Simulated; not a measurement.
# Mn2Se4Cs4, r2SCAN with spin-orbit coupling: a self-consistent calculation at fixed positions

Program: an electronic-structure code (development build), plane waves with its own PAW datasets. The cell is a known structure type with other elements put in, then strained and with its atoms displaced. It was generated, and needn't be a real material.

## Input

Lengths are in Å, energies in eV and positions fractional. Keys for the starting density, mixing and convergence are left out.

```yaml
crystal:
  lattice:
    - [-0.029532, 0.057386, 6.781474]
    - [7.922451, -0.105033, -0.034942]
    - [3.880626, 7.171739, -3.346559]
  atoms:
    - { symbol: Mn, position: [0.278568, 0.99841, 0.025644] }
    - { symbol: Mn, position: [0.764523, 0.994295, 0.001878] }
    - { symbol: Se, position: [0.900807, 0.2639, 0.824751] }
    - { symbol: Se, position: [0.082676, 0.703665, 0.228912] }
    - { symbol: Se, position: [0.593665, 0.076301, 0.178321] }
    - { symbol: Se, position: [0.389345, 0.906306, 0.808618] }
    - { symbol: Cs, position: [0.152521, 0.158877, 0.299435] }
    - { symbol: Cs, position: [0.886981, 0.770683, 0.701235] }
    - { symbol: Cs, position: [0.362003, 0.489002, 0.69417] }
    - { symbol: Cs, position: [0.641252, 0.516486, 0.279823] }
kpoints:
  mp_grid: { grid: [3, 3, 3], shift: [0.0, 0.0, 0.0] }
magnetization:
  noncollinear: true
  spin_orbit: true
scf:
  occupations: { method: gaussian, width: 0.1202 }
hamiltonian:
  pseudopotentials: { kind: paw_fr }
  xc: r2scan
basis:
  ecutwfc: 500
```

## Result

- Free energy: -52401.8999 eV per cell, -5240.1900 eV per atom (its zero depends on the PAW datasets)
- Energy extrapolated to zero smearing: -52401.8804 eV per cell
- Valence electrons: 130
- k-points at the start of the run: 14
- Spin: spinor wavefunctions, with every site's spin moment under 0.01 μB

Electrons near each atom are the smooth valence density's integral over a sphere (radii in Å: Mn 1.40, Se 1.40, Cs 1.40). The spheres may overlap, only waves up to 11 Å⁻¹ are summed, and the values aren't ionic charges.

| Atom | Electrons |
|---|---|
| Mn 1 | 14.12 |
| Mn 2 | 14.14 |
| Se 3 | 15.03 |
| Se 4 | 14.98 |
| Se 5 | 15.13 |
| Se 6 | 14.98 |
| Cs 7 | 6.69 |
| Cs 8 | 6.68 |
| Cs 9 | 6.69 |
| Cs 10 | 6.68 |

Long-wave Fourier components of the smooth valence density, as the integral over the cell of the density times exp(-iG·r), in electrons:

| h k l | d, Å | Re | Im |
|---|---|---|---|
| 0 0 1 | 7.250 | 40.3 | -3.68 |
| 0 1 0 | 7.029 | 38.4 | 2.82 |
| 0 1 1 | 6.875 | 41.2 | -6.49 |
| 1 0 0 | 6.182 | 0.39 | -0.93 |
| 1 0 -1 | 6.103 | -3.63 | 4.51 |
| 1 -1 -1 | 5.172 | -0.37 | 4.26 |
| 1 1 0 | 5.130 | -0.56 | -0.16 |
| 1 -1 0 | 4.272 | -29.4 | -2.04 |
| 1 1 -1 | 4.196 | -29.2 | -7.92 |
| 1 1 1 | 4.179 | 24.9 | 1.73 |
| 0 1 -1 | 4.175 | 29.3 | -2.51 |
| 1 -1 -2 | 4.152 | 28.6 | 9.15 |
| 0 1 2 | 4.079 | 26.7 | -9.64 |
| 1 0 1 | 3.967 | -3.53 | 3.56 |

A later search on this cell and these settings reached a state 784 meV per atom lower, so the state above isn't the ground state.
